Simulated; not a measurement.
# W2Pd2O8Rh, PBE: a self-consistent calculation at fixed positions

Program: an electronic-structure code (development build), plane waves with its own PAW datasets. The cell is a known structure type with other elements put in, then strained and with its atoms displaced. It was generated, and needn't be a real material.

## Input

Lengths are in Å, energies in eV and positions fractional. Keys for the starting density, mixing and convergence are left out.

```yaml
crystal:
  lattice:
    - [5.086482, 0.012526, -0.019646]
    - [-2.482449, 5.217229, 0.061484]
    - [0.140263, 2.313253, 5.630176]
  atoms:
    - { symbol: W, position: [0.293067, 0.53779, 0.658066] }
    - { symbol: W, position: [0.740553, 0.4549, 0.347289] }
    - { symbol: Pd, position: [0.020863, 0.077075, 0.253137] }
    - { symbol: Pd, position: [0.987693, 0.929151, 0.744644] }
    - { symbol: O, position: [0.964582, 0.231814, 0.923103] }
    - { symbol: O, position: [0.030035, 0.754516, 0.062377] }
    - { symbol: O, position: [0.51054, 0.745789, 0.813455] }
    - { symbol: O, position: [0.481692, 0.242774, 0.19336] }
    - { symbol: O, position: [0.54027, 0.717564, 0.333733] }
    - { symbol: O, position: [0.463733, 0.288947, 0.660534] }
    - { symbol: O, position: [0.044384, 0.72215, 0.546746] }
    - { symbol: O, position: [0.95786, 0.270843, 0.463654] }
    - { symbol: Rh, position: [0.490908, 0.006368, 0.002453] }
kpoints:
  mp_grid: { grid: [4, 4, 3], shift: [0.0, 0.0, 0.0] }
magnetization:
  spin_polarized: false
scf:
  occupations: { method: fermi_dirac }
  lower_state_search: "off"
hamiltonian:
  pseudopotentials: { kind: paw }
  xc: pbe
basis:
  ecutwfc: 420
```

## Result

- Free energy: -45650.9650 eV per cell, -3511.6127 eV per atom (its zero depends on the PAW datasets)
- Energy extrapolated to zero smearing: -45650.8379 eV per cell
- Valence electrons: 129
- k-points at the start of the run: 26
- Spin: not polarised

Electrons near each atom are the smooth valence density's integral over a sphere (radii in Å: W 1.40, Pd 1.40, O 0.95, Rh 1.40). The spheres may overlap, only waves up to 11 Å⁻¹ are summed, and the values aren't ionic charges.

| Atom | Electrons |
|---|---|
| W 1 | 13.22 |
| W 2 | 13.11 |
| Pd 3 | 17.51 |
| Pd 4 | 17.60 |
| O 5 | 5.71 |
| O 6 | 5.75 |
| O 7 | 5.74 |
| O 8 | 5.70 |
| O 9 | 5.72 |
| O 10 | 5.78 |
| O 11 | 5.71 |
| O 12 | 5.79 |
| Rh 13 | 16.15 |

Long-wave Fourier components of the smooth valence density, as its integral over the cell times exp(-iG·r), in electrons:

| h k l | d, Å | Re | Im |
|---|---|---|---|
| 0 0 1 | 5.607 | -1.03 | 0.57 |
| 0 1 0 | 4.812 | 17.3 | -1.46 |
| 0 1 1 | 4.655 | 10.7 | -0.29 |
| 1 0 0 | 4.509 | 12.0 | -1.23 |
| 1 -1 0 | 4.484 | 11.7 | -1.09 |
| 1 0 1 | 3.909 | 2.12 | -1.59 |
| 1 -1 -1 | 3.828 | -2.85 | -2.98 |
| 1 -1 1 | 3.247 | -17.5 | 0.77 |
| 1 0 -1 | 3.218 | -20.5 | -0.59 |
| 0 1 -1 | 3.103 | 34.5 | 0.83 |
| 0 1 2 | 2.979 | -3.56 | 0.06 |
| 1 1 1 | 2.858 | -33.3 | 2.83 |
| 1 -2 -1 | 2.813 | -35.3 | 0.80 |
| 0 0 2 | 2.804 | -14.4 | -0.31 |

This state isn't known to be the ground state.
